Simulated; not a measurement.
# Al4Eu2, PBE: a self-consistent calculation at fixed positions

Program: an electronic-structure code (development build), plane waves with its own PAW datasets. The cell matches entry 1539593 of the Crystallography Open Database, at 1.016 times its volume per atom.

## Input

Lengths are in Å, energies in eV and positions fractional. Keys for the starting density, mixing and convergence are left out.

```yaml
crystal:
  lattice:
    - [0.0, 4.086671, 4.086671]
    - [4.086671, 0.0, 4.086671]
    - [4.086671, 4.086671, 0.0]
  atoms:
    - { symbol: Al, position: [0.625, 0.625, 0.625] }
    - { symbol: Al, position: [0.125, 0.625, 0.625] }
    - { symbol: Al, position: [0.625, 0.625, 0.125] }
    - { symbol: Al, position: [0.625, 0.125, 0.625] }
    - { symbol: Eu, position: [0.0, 0.0, 0.0] }
    - { symbol: Eu, position: [0.25, 0.25, 0.25] }
kpoints:
  mp_grid: { grid: [4, 4, 4], shift: [0.0, 0.0, 0.0] }
magnetization:
  spin_polarized: false
scf:
  occupations: { method: fermi_dirac }
  lower_state_search: "off"
hamiltonian:
  pseudopotentials: { kind: paw }
  xc: pbe
basis:
  ecutwfc: 420
```

## Result

- Free energy: -19672.6995 eV per cell, -3278.7832 eV per atom (its zero depends on the PAW datasets)
- Energy extrapolated to zero smearing: -19671.8771 eV per cell
- Valence electrons: 46
- k-points at the start of the run: 8
- Spin: not polarised

Electrons near each atom are the smooth valence density's integral over a sphere (radii in Å: Al 1.40, Eu 1.40). The spheres may overlap, only waves up to 11 Å⁻¹ are summed, and the values aren't ionic charges.

| Atom | Electrons |
|---|---|
| Al 1 | 1.99 |
| Al 2 | 1.99 |
| Al 3 | 1.99 |
| Al 4 | 1.99 |
| Eu 5 | 14.76 |
| Eu 6 | 14.76 |

Long-wave Fourier components of the smooth valence density, as its integral over the cell times exp(-iG·r), in electrons:

| h k l | d, Å | Re | Im |
|---|---|---|---|
| 0 0 1 | 4.719 | 10.8 | -10.8 |
| 0 1 0 | 4.719 | 10.8 | -10.8 |
| 1 0 0 | 4.719 | 10.8 | -10.8 |
| 1 1 1 | 4.719 | 10.8 | 10.8 |
| 0 1 -1 | 2.890 | 18.5 | 0.00 |
| 1 0 -1 | 2.890 | 18.5 | 0.00 |
| 1 1 2 | 2.890 | 18.5 | 0.00 |
| 1 -1 0 | 2.890 | 18.5 | 0.00 |
| 1 2 1 | 2.890 | 18.5 | 0.00 |
| 2 1 1 | 2.890 | 18.5 | 0.00 |
| 0 1 2 | 2.464 | 8.02 | 8.02 |
| 0 2 1 | 2.464 | 8.02 | 8.02 |
| 1 0 2 | 2.464 | 8.02 | 8.02 |
| 1 1 -1 | 2.464 | 8.02 | -8.02 |

This state isn't known to be the ground state.
